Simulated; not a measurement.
# Bi2Cl4Cu2S2Se, a composed functional +U: a self-consistent calculation at fixed positions

Program: an electronic-structure code (development build), plane waves with its own PAW datasets. The cell is a crystal's, with a point defect. It was generated, and needn't be a real material.

## Input

Lengths are in Å, energies in eV and positions fractional. Keys for the starting density, mixing and convergence are left out.

```yaml
crystal:
  lattice:
    - [4.173337, 0.020953, -0.022432]
    - [2.052919, -6.518537, 0.06296]
    - [0.048588, 0.099749, -9.332979]
  atoms:
    - { symbol: Bi, position: [0.275273, 0.39864, 0.758984] }
    - { symbol: Bi, position: [0.697115, 0.600762, 0.252284] }
    - { symbol: Cl, position: [0.358814, 0.297796, 0.432872] }
    - { symbol: Cl, position: [0.617995, 0.710589, 0.945649] }
    - { symbol: Cl, position: [0.643958, 0.705765, 0.569536] }
    - { symbol: Cl, position: [0.337619, 0.283196, 0.050646] }
    - { symbol: Cu, position: [0.977085, 0.014472, 0.495386] }
    - { symbol: Cu, position: [0.006015, 0.996276, 0.997516] }
    - { symbol: S, position: [0.941016, 0.128128, 0.755374] }
    - { symbol: S, position: [0.066181, 0.888643, 0.246841] }
    - { symbol: Se, position: [0.670824, 0.877112, 0.742092] }
kpoints:
  mp_grid: { grid: [5, 3, 2], shift: [0.0, 0.5, 0.5] }
magnetization:
  spin_polarized: false
scf:
  occupations: { method: fermi_dirac, width: 0.0131 }
  lower_state_search: "off"
hamiltonian:
  pseudopotentials: { kind: paw }
  xc: { exchange: r2scan, correlation: pbe }
  hubbard:
    projectors: all-electron-ortho-atomic
    sites: [{ species: Cu, l: d, u_eff: 2.03 }]
basis:
  ecutwfc: 500
```

## Result

- Free energy: -49703.6799 eV per cell, -4518.5164 eV per atom (its zero depends on the PAW datasets)
- Energy extrapolated to zero smearing: -49703.6799 eV per cell
- Valence electrons: 124
- k-points at the start of the run: 15
- Spin: not polarised

Electrons near each atom are the smooth valence density's integral over a sphere (radii in Å: Bi 1.40, Cl 1.28, Cu 1.40, S 1.32, Se 1.40). The spheres may overlap, only waves up to 11 Å⁻¹ are summed, and the values aren't ionic charges.

| Atom | Electrons |
|---|---|
| Bi 1 | 12.56 |
| Bi 2 | 12.53 |
| Cl 3 | 6.17 |
| Cl 4 | 6.29 |
| Cl 5 | 6.48 |
| Cl 6 | 6.18 |
| Cu 7 | 18.12 |
| Cu 8 | 18.17 |
| S 9 | 5.45 |
| S 10 | 5.26 |
| Se 11 | 15.57 |

Eigenvalues of the Hubbard occupation matrices (for one spin):

- Cu 7 3d: 0.98 0.99 0.99 1.00 1.00
- Cu 8 3d: 0.98 0.99 0.99 1.00 1.00

Long-wave Fourier components of the smooth valence density, as its integral over the cell times exp(-iG·r), in electrons:

| h k l | d, Å | Re | Im |
|---|---|---|---|
| 0 0 1 | 9.331 | 0.63 | 15.1 |
| 0 1 0 | 6.528 | 26.7 | 8.36 |
| 0 1 -1 | 5.405 | -2.64 | -8.42 |
| 0 1 1 | 5.294 | 2.28 | 10.2 |
| 0 0 2 | 4.665 | 5.14 | 1.99 |
| 1 0 0 | 3.986 | 16.4 | 11.2 |
| 1 1 0 | 3.963 | 8.79 | 2.42 |
| 0 1 -2 | 3.836 | 27.0 | -9.06 |
| 0 1 2 | 3.757 | 32.5 | -10.4 |
| 1 0 1 | 3.688 | 0.27 | -9.43 |
| 1 1 1 | 3.652 | -13.0 | -14.8 |
| 1 0 -1 | 3.644 | 0.37 | -0.10 |
| 1 1 -1 | 3.644 | 13.2 | 11.5 |
| 0 2 0 | 3.264 | 22.1 | 9.14 |

This state isn't known to be the ground state.
